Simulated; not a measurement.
# Mg2Na2Ta2, a composed functional: a self-consistent calculation at fixed positions

Program: an electronic-structure code (development build), plane waves with its own PAW datasets. The cell is a known structure type with other elements put in, at an estimated volume. It was generated, and needn't be a real material.

## Input

Lengths are in Å, energies in eV and positions fractional. Keys for the starting density, mixing and convergence are left out.

```yaml
crystal:
  lattice:
    - [4.345304, 0.0, 0.0]
    - [0.0, 4.345304, 0.0]
    - [0.0, 0.0, 7.134777]
  atoms:
    - { symbol: Mg, position: [0.0, 0.0, 0.0] }
    - { symbol: Mg, position: [0.5, 0.5, 0.0] }
    - { symbol: Na, position: [0.5, 0.0, 0.63839] }
    - { symbol: Na, position: [0.0, 0.5, 0.36161] }
    - { symbol: Ta, position: [0.5, 0.0, 0.22429] }
    - { symbol: Ta, position: [0.0, 0.5, 0.77571] }
kpoints:
  mp_grid: { grid: [4, 4, 3], shift: [0.0, 0.0, 0.0] }
magnetization:
  spin_polarized: false
scf:
  occupations: { method: fermi_dirac }
  lower_state_search: "off"
hamiltonian:
  pseudopotentials: { kind: paw }
  xc: { exchange: { rpbe: 0.27, b88: 0.73 }, correlation: pbe }
basis:
  ecutwfc: 420
```

## Result

- Free energy: -26744.2563 eV per cell, -4457.3760 eV per atom (its zero depends on the PAW datasets)
- Energy extrapolated to zero smearing: -26744.1375 eV per cell
- Valence electrons: 64
- k-points at the start of the run: 12
- Spin: not polarised

Electrons near each atom are the smooth valence density's integral over a sphere (radii in Å: Mg 1.40, Na 1.40, Ta 1.40). The spheres may overlap, only waves up to 11 Å⁻¹ are summed, and the values aren't ionic charges.

| Atom | Electrons |
|---|---|
| Mg 1 | 9.37 |
| Mg 2 | 9.37 |
| Na 3 | 8.40 |
| Na 4 | 8.40 |
| Ta 5 | 11.02 |
| Ta 6 | 11.02 |

Long-wave Fourier components of the smooth valence density, as its integral over the cell times exp(-iG·r), in electrons:

| h k l | d, Å | Re | Im |
|---|---|---|---|
| 0 0 1 | 7.135 | 11.4 | 0.00 |
| 0 1 1 | 3.711 | 0.00 | -4.82 |
| 0 1 -1 | 3.711 | 0.00 | 4.82 |
| 1 0 1 | 3.711 | 0.00 | 4.82 |
| 1 0 -1 | 3.711 | 0.00 | -4.82 |
| 0 0 2 | 3.567 | -1.77 | 0.00 |
| 1 1 0 | 3.073 | -12.2 | 0.00 |
| 1 -1 0 | 3.073 | -12.2 | 0.00 |
| 1 1 1 | 2.822 | 20.1 | 0.00 |
| 1 1 -1 | 2.822 | 20.1 | 0.00 |
| 1 -1 1 | 2.822 | 20.1 | 0.00 |
| 1 -1 -1 | 2.822 | 20.1 | 0.00 |
| 0 1 2 | 2.757 | 0.00 | -16.5 |
| 0 1 -2 | 2.757 | 0.00 | 16.5 |

This state isn't known to be the ground state.
